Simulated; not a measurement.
# Cs2InAgBr6, PBE: a self-consistent calculation at fixed positions

Program: an electronic-structure code (development build), plane waves with its own PAW datasets. The cell is a known structure type with other elements put in, at an estimated volume. It was generated, and needn't be a real material.

## Input

Lengths are in Å, energies in eV and positions fractional. Keys for the starting density, mixing and convergence are left out.

```yaml
crystal:
  lattice:
    - [0.0, 5.401873, 5.401873]
    - [5.401873, 0.0, 5.401873]
    - [5.401873, 5.401873, 0.0]
  atoms:
    - { symbol: Cs, position: [0.25, 0.25, 0.25] }
    - { symbol: Cs, position: [0.75, 0.75, 0.75] }
    - { symbol: In, position: [0.0, 0.0, 0.0] }
    - { symbol: Ag, position: [0.5, 0.5, 0.5] }
    - { symbol: Br, position: [0.76021, 0.23979, 0.23979] }
    - { symbol: Br, position: [0.23979, 0.76021, 0.23979] }
    - { symbol: Br, position: [0.23979, 0.76021, 0.76021] }
    - { symbol: Br, position: [0.76021, 0.23979, 0.76021] }
    - { symbol: Br, position: [0.23979, 0.23979, 0.76021] }
    - { symbol: Br, position: [0.76021, 0.76021, 0.23979] }
kpoints:
  mp_grid: { grid: [3, 3, 3], shift: [0.0, 0.0, 0.0] }
magnetization:
  spin_polarized: false
scf:
  occupations: { method: fermi_dirac }
  lower_state_search: "off"
hamiltonian:
  pseudopotentials: { kind: paw }
  xc: pbe
basis:
  ecutwfc: 420
```

## Result

- Free energy: -41240.0875 eV per cell, -4124.0087 eV per atom (its zero depends on the PAW datasets)
- Energy extrapolated to zero smearing: -41240.0823 eV per cell
- Valence electrons: 92
- k-points at the start of the run: 4
- Spin: not polarised

Electrons near each atom are the smooth valence density's integral over a sphere (radii in Å: Cs 1.40, In 1.40, Ag 1.40, Br 1.40). The spheres may overlap, only waves up to 11 Å⁻¹ are summed, and the values aren't ionic charges.

| Atom | Electrons |
|---|---|
| Cs 1 | 6.68 |
| Cs 2 | 6.68 |
| In 3 | 11.53 |
| Ag 4 | 17.89 |
| Br 5 | 6.14 |
| Br 6 | 6.14 |
| Br 7 | 6.14 |
| Br 8 | 6.14 |
| Br 9 | 6.14 |
| Br 10 | 6.14 |

Long-wave Fourier components of the smooth valence density, as its integral over the cell times exp(-iG·r), in electrons:

| h k l | d, Å | Re | Im |
|---|---|---|---|
| 0 0 1 | 6.237 | -3.77 | 0.00 |
| 0 1 0 | 6.237 | -3.77 | 0.00 |
| 1 0 0 | 6.237 | -3.77 | 0.00 |
| 1 1 1 | 6.237 | -3.77 | 0.00 |
| 0 1 1 | 5.402 | 25.6 | 0.00 |
| 1 0 1 | 5.402 | 25.6 | 0.00 |
| 1 1 0 | 5.402 | 25.6 | 0.00 |
| 0 1 -1 | 3.820 | 24.1 | 0.00 |
| 1 0 -1 | 3.820 | 24.1 | 0.00 |
| 1 1 2 | 3.820 | 24.1 | 0.00 |
| 1 -1 0 | 3.820 | 24.1 | 0.00 |
| 1 2 1 | 3.820 | 24.1 | 0.00 |
| 2 1 1 | 3.820 | 24.1 | 0.00 |
| 0 1 2 | 3.257 | -5.79 | 0.00 |

This state isn't known to be the ground state.
